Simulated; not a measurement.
# Cu4NiYb, r2SCAN: a self-consistent calculation at fixed positions

Program: an electronic-structure code (development build), plane waves with its own PAW datasets. The cell is a known structure type with other elements put in, at an estimated volume. It was generated, and needn't be a real material.

## Input

Lengths are in Å, energies in eV and positions fractional. Keys for the starting density, mixing and convergence are left out.

```yaml
crystal:
  lattice:
    - [0.0, 3.42148846, 3.42148846]
    - [3.42148846, 0.0, 3.42148846]
    - [3.42148846, 3.42148846, 0.0]
  atoms:
    - { symbol: Cu, position: [0.37413, 0.37413, 0.37413] }
    - { symbol: Cu, position: [0.87761, 0.37413, 0.37413] }
    - { symbol: Cu, position: [0.37413, 0.37413, 0.87761] }
    - { symbol: Cu, position: [0.37413, 0.87761, 0.37413] }
    - { symbol: Ni, position: [0.0, 0.0, 0.0] }
    - { symbol: Yb, position: [0.75, 0.75, 0.75] }
kpoints:
  mp_grid: { grid: [5, 5, 5], shift: [0.0, 0.0, 0.0] }
magnetization:
  spin_polarized: false
scf:
  occupations: { method: fermi_dirac }
  lower_state_search: standard
hamiltonian:
  pseudopotentials: { kind: paw }
  xc: r2scan
basis:
  ecutwfc: 500
```

## Result

- Free energy: -46176.6119 eV per cell, -7696.1020 eV per atom (its zero depends on the PAW datasets)
- Energy extrapolated to zero smearing: -46176.5344 eV per cell
- Valence electrons: 118
- k-points at the start of the run: 10
- Spin: not polarised

Electrons near each atom are the smooth valence density's integral over a sphere (radii in Å: Cu 1.40, Ni 1.38, Yb 1.40). The spheres may overlap, only waves up to 11 Å⁻¹ are summed, and the values aren't ionic charges.

| Atom | Electrons |
|---|---|
| Cu 1 | 18.94 |
| Cu 2 | 18.94 |
| Cu 3 | 18.94 |
| Cu 4 | 18.94 |
| Ni 5 | 17.49 |
| Yb 6 | 22.23 |

Long-wave Fourier components of the smooth valence density, as its integral over the cell times exp(-iG·r), in electrons:

| h k l | d, Å | Re | Im |
|---|---|---|---|
| 0 0 1 | 3.951 | -7.24 | -4.36 |
| 0 1 0 | 3.951 | -7.24 | -4.36 |
| 1 0 0 | 3.951 | -7.24 | -4.36 |
| 1 1 1 | 3.951 | -7.24 | 4.36 |
| 0 1 1 | 3.421 | -3.83 | 0.00 |
| 1 0 1 | 3.421 | -3.83 | 0.00 |
| 1 1 0 | 3.421 | -3.83 | 0.00 |
| 0 1 -1 | 2.419 | 26.3 | 0.00 |
| 1 0 -1 | 2.419 | 26.3 | 0.00 |
| 1 1 2 | 2.419 | 26.3 | 0.00 |
| 1 2 1 | 2.419 | 26.3 | 0.00 |
| 1 -1 0 | 2.419 | 26.3 | 0.00 |
| 2 1 1 | 2.419 | 26.3 | 0.00 |
| 0 1 2 | 2.063 | 27.3 | -28.6 |

This state isn't known to be the ground state.
